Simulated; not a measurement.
# Cs4Pt2Cl12, r2SCAN: a self-consistent calculation at fixed positions

Program: an electronic-structure code (development build), plane waves with its own PAW datasets. The cell is strained, with displaced atoms. It was generated, and needn't be a real material.

## Input

Lengths are in Å, energies in eV and positions fractional. Keys for the starting density, mixing and convergence are left out.

```yaml
crystal:
  lattice:
    - [-5.167279, 0.049078, 5.149118]
    - [5.155363, -0.011551, 5.137202]
    - [-0.06063, 10.154973, 0.037527]
  atoms:
    - { symbol: Cs, position: [0.999657, 0.514038, 0.259064] }
    - { symbol: Cs, position: [0.499191, 0.983943, 0.775525] }
    - { symbol: Cs, position: [0.993214, 0.494447, 0.739606] }
    - { symbol: Cs, position: [0.495872, 0.011331, 0.2446] }
    - { symbol: Pt, position: [0.000109, 0.022693, 0.00626] }
    - { symbol: Pt, position: [0.470613, 0.484766, 0.494867] }
    - { symbol: Cl, position: [0.269618, 0.752486, 0.494998] }
    - { symbol: Cl, position: [0.761077, 0.245037, 0.995211] }
    - { symbol: Cl, position: [0.998767, 0.989203, 0.233641] }
    - { symbol: Cl, position: [0.493982, 0.509594, 0.751533] }
    - { symbol: Cl, position: [0.236091, 0.776685, 0.996352] }
    - { symbol: Cl, position: [0.744159, 0.28743, 0.487896] }
    - { symbol: Cl, position: [0.018122, 0.994219, 0.751454] }
    - { symbol: Cl, position: [0.515265, 0.515094, 0.273963] }
    - { symbol: Cl, position: [0.241105, 0.264013, 0.994813] }
    - { symbol: Cl, position: [0.735714, 0.748562, 0.492664] }
    - { symbol: Cl, position: [0.273715, 0.263322, 0.512294] }
    - { symbol: Cl, position: [0.747092, 0.767341, 0.001313] }
kpoints:
  mp_grid: { grid: [3, 3, 2], shift: [0.5, 0.5, 0.5] }
magnetization:
  spin_polarized: false
scf:
  occupations: { method: fermi_dirac }
  lower_state_search: "off"
hamiltonian:
  pseudopotentials: { kind: paw }
  xc: r2scan
basis:
  ecutwfc: 500
```

## Result

- Free energy: -60844.3005 eV per cell, -3380.2389 eV per atom (its zero depends on the PAW datasets)
- Energy extrapolated to zero smearing: -60844.2987 eV per cell
- Valence electrons: 156
- k-points at the start of the run: 9
- Spin: not polarised

Electrons near each atom are the smooth valence density's integral over a sphere (radii in Å: Cs 1.40, Pt 1.40, Cl 1.28). The spheres may overlap, only waves up to 11 Å⁻¹ are summed, and the values aren't ionic charges.

| Atom | Electrons |
|---|---|
| Cs 1 | 6.69 |
| Cs 2 | 6.69 |
| Cs 3 | 6.69 |
| Cs 4 | 6.69 |
| Pt 5 | 16.71 |
| Pt 6 | 16.93 |
| Cl 7 | 6.17 |
| Cl 8 | 6.19 |
| Cl 9 | 6.22 |
| Cl 10 | 6.13 |
| Cl 11 | 6.16 |
| Cl 12 | 6.17 |
| Cl 13 | 6.13 |
| Cl 14 | 6.25 |
| Cl 15 | 6.14 |
| Cl 16 | 6.13 |
| Cl 17 | 6.35 |
| Cl 18 | 6.12 |

Long-wave Fourier components of the smooth valence density, as the integral over the cell of the density times exp(-iG·r), in electrons:

| h k l | d, Å | Re | Im |
|---|---|---|---|
| 0 0 1 | 10.154 | 0.40 | -1.11 |
| 1 0 0 | 7.294 | -1.01 | -2.98 |
| 0 1 0 | 7.278 | -0.63 | -1.42 |
| 1 0 1 | 5.963 | 35.8 | 2.39 |
| 0 1 -1 | 5.924 | 36.6 | -0.86 |
| 0 1 1 | 5.907 | 37.9 | -1.23 |
| 1 0 -1 | 5.886 | 31.3 | 2.63 |
| 1 -1 0 | 5.161 | 28.0 | 2.04 |
| 1 1 0 | 5.143 | 27.1 | -0.59 |
| 0 0 2 | 5.077 | 28.3 | 3.56 |
| 1 -1 1 | 4.623 | -2.20 | 1.85 |
| 1 1 1 | 4.602 | 1.37 | -5.95 |
| 1 -1 -1 | 4.579 | 0.70 | 2.46 |
| 1 1 -1 | 4.575 | -1.58 | -3.50 |

This state isn't known to be the ground state.
